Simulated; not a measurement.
# Ba2WPdO6, a composed functional: a self-consistent calculation at fixed positions

Program: an electronic-structure code (development build), plane waves with its own PAW datasets. The cell is a known structure type with other elements put in, then strained and with its atoms displaced. It was generated, and needn't be a real material.

## Input

Lengths are in Å, energies in eV and positions fractional. Keys for the starting density, mixing and convergence are left out.

```yaml
crystal:
  lattice:
    - [0.019451, 4.131714, 4.155211]
    - [4.05113, 0.135771, 4.03889]
    - [4.15765, 4.121913, 0.029251]
  atoms:
    - { symbol: Ba, position: [0.255076, 0.255344, 0.237774] }
    - { symbol: Ba, position: [0.742835, 0.768276, 0.743612] }
    - { symbol: W, position: [0.000722, 0.976291, 0.013727] }
    - { symbol: Pd, position: [0.502839, 0.499583, 0.522329] }
    - { symbol: O, position: [0.745499, 0.251213, 0.263145] }
    - { symbol: O, position: [0.243146, 0.750569, 0.253488] }
    - { symbol: O, position: [0.23463, 0.755653, 0.758473] }
    - { symbol: O, position: [0.769149, 0.248992, 0.739611] }
    - { symbol: O, position: [0.264356, 0.247856, 0.728408] }
    - { symbol: O, position: [0.757647, 0.782951, 0.238679] }
kpoints:
  mp_grid: { grid: [4, 4, 4], shift: [0.0, 0.5, 0.0] }
magnetization:
  spin_polarized: false
scf:
  occupations: { method: fermi_dirac }
  lower_state_search: "off"
hamiltonian:
  pseudopotentials: { kind: paw }
  xc:
    exchange: { pbe: { weight: 1.0, kappa: 1.103, mu: 0.2418 } }
    correlation: pbe
basis:
  ecutwfc: 420
```

## Result

- Free energy: -32799.7841 eV per cell, -3279.9784 eV per atom (its zero depends on the PAW datasets)
- Energy extrapolated to zero smearing: -32799.7221 eV per cell
- Valence electrons: 88
- k-points at the start of the run: 32
- Spin: not polarised

Electrons near each atom are the smooth valence density's integral over a sphere (radii in Å: Ba 1.40, W 1.40, Pd 1.40, O 0.95). The spheres may overlap, only waves up to 11 Å⁻¹ are summed, and the values aren't ionic charges.

| Atom | Electrons |
|---|---|
| Ba 1 | 7.42 |
| Ba 2 | 7.42 |
| W 3 | 13.09 |
| Pd 4 | 17.71 |
| O 5 | 5.66 |
| O 6 | 5.70 |
| O 7 | 5.74 |
| O 8 | 5.72 |
| O 9 | 5.67 |
| O 10 | 5.81 |

Long-wave Fourier components of the smooth valence density, as its integral over the cell times exp(-iG·r), in electrons:

| h k l | d, Å | Re | Im |
|---|---|---|---|
| 1 1 1 | 4.780 | -3.31 | 2.68 |
| 1 0 0 | 4.749 | -3.96 | 0.20 |
| 0 0 1 | 4.733 | -5.18 | 1.22 |
| 0 1 0 | 4.571 | -2.79 | 1.14 |
| 0 1 1 | 4.092 | 22.7 | 0.10 |
| 1 1 0 | 4.080 | 23.0 | 3.60 |
| 1 0 1 | 4.056 | 22.7 | -3.25 |
| 2 1 1 | 2.930 | 16.0 | 0.34 |
| 1 1 2 | 2.927 | 15.4 | -2.03 |
| 1 0 -1 | 2.922 | 15.9 | 1.45 |
| 1 2 1 | 2.858 | 15.4 | 0.82 |
| 1 -1 0 | 2.836 | 15.1 | -0.91 |
| 0 1 -1 | 2.825 | 14.9 | 4.63 |
| 0 1 2 | 2.494 | -6.08 | 2.37 |

This state isn't known to be the ground state.
